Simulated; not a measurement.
# ErSnPt2, a composed functional: a self-consistent calculation at fixed positions

Program: an electronic-structure code (development build), plane waves with its own PAW datasets. The cell is a known structure type with other elements put in, then strained and with its atoms displaced. It was generated, and needn't be a real material.

## Input

Lengths are in Å, energies in eV and positions fractional. Keys for the starting density, mixing and convergence are left out.

```yaml
crystal:
  lattice:
    - [0.002927, 3.373731, 3.364166]
    - [3.374056, 0.005257, 3.361836]
    - [3.376281, 3.373625, 0.003032]
  atoms:
    - { symbol: Er, position: [0.500495, 0.502752, 0.497359] }
    - { symbol: Sn, position: [0.988051, 0.015911, 0.998157] }
    - { symbol: Pt, position: [0.220603, 0.274104, 0.262331] }
    - { symbol: Pt, position: [0.718816, 0.764851, 0.740564] }
kpoints:
  mp_grid: { grid: [5, 5, 5], shift: [0.5, 0.5, 0.5] }
magnetization:
  spin_polarized: false
scf:
  occupations: { method: fermi_dirac }
  lower_state_search: "off"
hamiltonian:
  pseudopotentials: { kind: paw }
  xc: { exchange: pbe, correlation: lyp }
basis:
  ecutwfc: 420
```

## Result

- Free energy: -43117.1284 eV per cell, -10779.2821 eV per atom (its zero depends on the PAW datasets)
- Energy extrapolated to zero smearing: -43116.8337 eV per cell
- Valence electrons: 72
- k-points at the start of the run: 63
- Spin: not polarised

Electrons near each atom are the smooth valence density's integral over a sphere (radii in Å: Er 1.40, Sn 1.40, Pt 1.40). The spheres may overlap, only waves up to 11 Å⁻¹ are summed, and the values aren't ionic charges.

| Atom | Electrons |
|---|---|
| Er 1 | 20.21 |
| Sn 2 | 12.31 |
| Pt 3 | 17.05 |
| Pt 4 | 17.05 |

Long-wave Fourier components of the smooth valence density, as its integral over the cell times exp(-iG·r), in electrons:

| h k l | d, Å | Re | Im |
|---|---|---|---|
| 1 1 1 | 3.894 | -4.24 | 0.10 |
| 1 0 0 | 3.890 | -7.14 | 0.77 |
| 0 0 1 | 3.889 | -8.78 | -0.15 |
| 0 1 0 | 3.886 | -7.78 | -0.60 |
| 0 1 1 | 3.374 | 0.75 | 2.36 |
| 1 0 1 | 3.371 | 0.89 | -3.37 |
| 1 1 0 | 3.361 | 0.54 | -2.19 |
| 1 1 2 | 2.386 | 35.2 | 0.97 |
| 1 -1 0 | 2.383 | 34.5 | 6.48 |
| 2 1 1 | 2.382 | 34.8 | 4.44 |
| 1 2 1 | 2.381 | 35.2 | -2.04 |
| 1 0 -1 | 2.381 | 35.1 | 3.50 |
| 0 1 -1 | 2.378 | 35.2 | -3.02 |
| 1 2 2 | 2.035 | -7.73 | -0.32 |

This state isn't known to be the ground state.
